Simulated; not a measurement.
# PtCoF6, r2SCAN +U: a self-consistent calculation at fixed positions

Program: an electronic-structure code (development build), plane waves with its own PAW datasets. The cell is strained, with displaced atoms. It was generated, and needn't be a real material.

## Input

Lengths are in Å, energies in eV and positions fractional. Keys for the starting density, mixing and convergence are left out.

```yaml
crystal:
  lattice:
    - [5.037283, 0.065479, 0.045794]
    - [-2.461935, 4.322349, -0.078644]
    - [0.004357, -2.962653, 4.749982]
  atoms:
    - { symbol: Pt, position: [0.033811, 0.009736, 0.009522] }
    - { symbol: Co, position: [0.496194, 0.007798, 0.524811] }
    - { symbol: F, position: [0.257926, 0.909037, 0.764599] }
    - { symbol: F, position: [0.880198, 0.109875, 0.749876] }
    - { symbol: F, position: [0.614506, 0.507511, 0.761881] }
    - { symbol: F, position: [0.765669, 0.114503, 0.282615] }
    - { symbol: F, position: [0.112865, 0.887349, 0.238083] }
    - { symbol: F, position: [0.361435, 0.470838, 0.223536] }
kpoints:
  mp_grid: { grid: [4, 5, 4], shift: [0.5, 0.5, 0.0] }
magnetization:
  spin_polarized: true
scf:
  occupations: { method: fermi_dirac }
hamiltonian:
  pseudopotentials: { kind: paw }
  xc: r2scan
  hubbard:
    projectors: all-electron-ortho-atomic
    sites: [{ species: Co, l: d, u_eff: 6.03 }]
basis:
  ecutwfc: 500
```

## Result

- Free energy: -22521.7312 eV per cell, -2815.2164 eV per atom (its zero depends on the PAW datasets)
- Energy extrapolated to zero smearing: -22521.7312 eV per cell
- Valence electrons: 77
- k-points at the start of the run: 40
- Spin: collinear
- Total spin moment of the cell: about 3.0 μB

Electrons near each atom are the smooth valence density's integral over a sphere (radii in Å: Pt 1.40, Co 1.39, F 0.96). The spheres may overlap, only waves up to 11 Å⁻¹ are summed, and the values aren't ionic charges. The spin moments are the program's own, from other spheres that don't overlap.

| Atom | Electrons | Spin moment, μB |
|---|---|---|
| Pt 1 | 18.08 | 0.02 |
| Co 2 | 16.54 | 2.58 |
| F 3 | 6.87 | 0.02 |
| F 4 | 6.75 | 0.02 |
| F 5 | 6.74 | 0.03 |
| F 6 | 6.73 | 0.01 |
| F 7 | 6.87 | 0.01 |
| F 8 | 6.87 | 0.01 |

Eigenvalues of the Hubbard occupation matrices (spin up; spin down):

- Co 2 3d: 0.98 0.99 1.00 1.00 1.00; 0.03 0.06 0.07 0.99 1.00

Long-wave Fourier components of the smooth valence density, as the integral over the cell of the density times exp(-iG·r), in electrons:

| h k l | d, Å | Re | Im |
|---|---|---|---|
| 0 0 1 | 4.711 | 0.97 | 1.65 |
| 1 0 0 | 4.213 | -0.17 | -3.46 |
| 0 1 -1 | 4.191 | -1.50 | -0.70 |
| 1 -1 0 | 4.090 | 3.20 | -2.82 |
| 1 0 -1 | 3.736 | 29.3 | -0.29 |
| 1 -1 1 | 3.727 | 32.2 | -5.28 |
| 0 1 0 | 3.664 | 32.3 | -2.89 |
| 0 1 -2 | 2.779 | 14.4 | 2.02 |
| 1 0 1 | 2.762 | 16.4 | -7.91 |
| 1 -1 -1 | 2.695 | 17.8 | 0.56 |
| 1 1 -1 | 2.543 | 5.68 | -1.15 |
| 2 -1 0 | 2.518 | 5.02 | -1.70 |
| 1 -2 1 | 2.486 | 8.65 | -2.21 |
| 1 -1 2 | 2.395 | -5.89 | -1.72 |

This state isn't known to be the ground state.
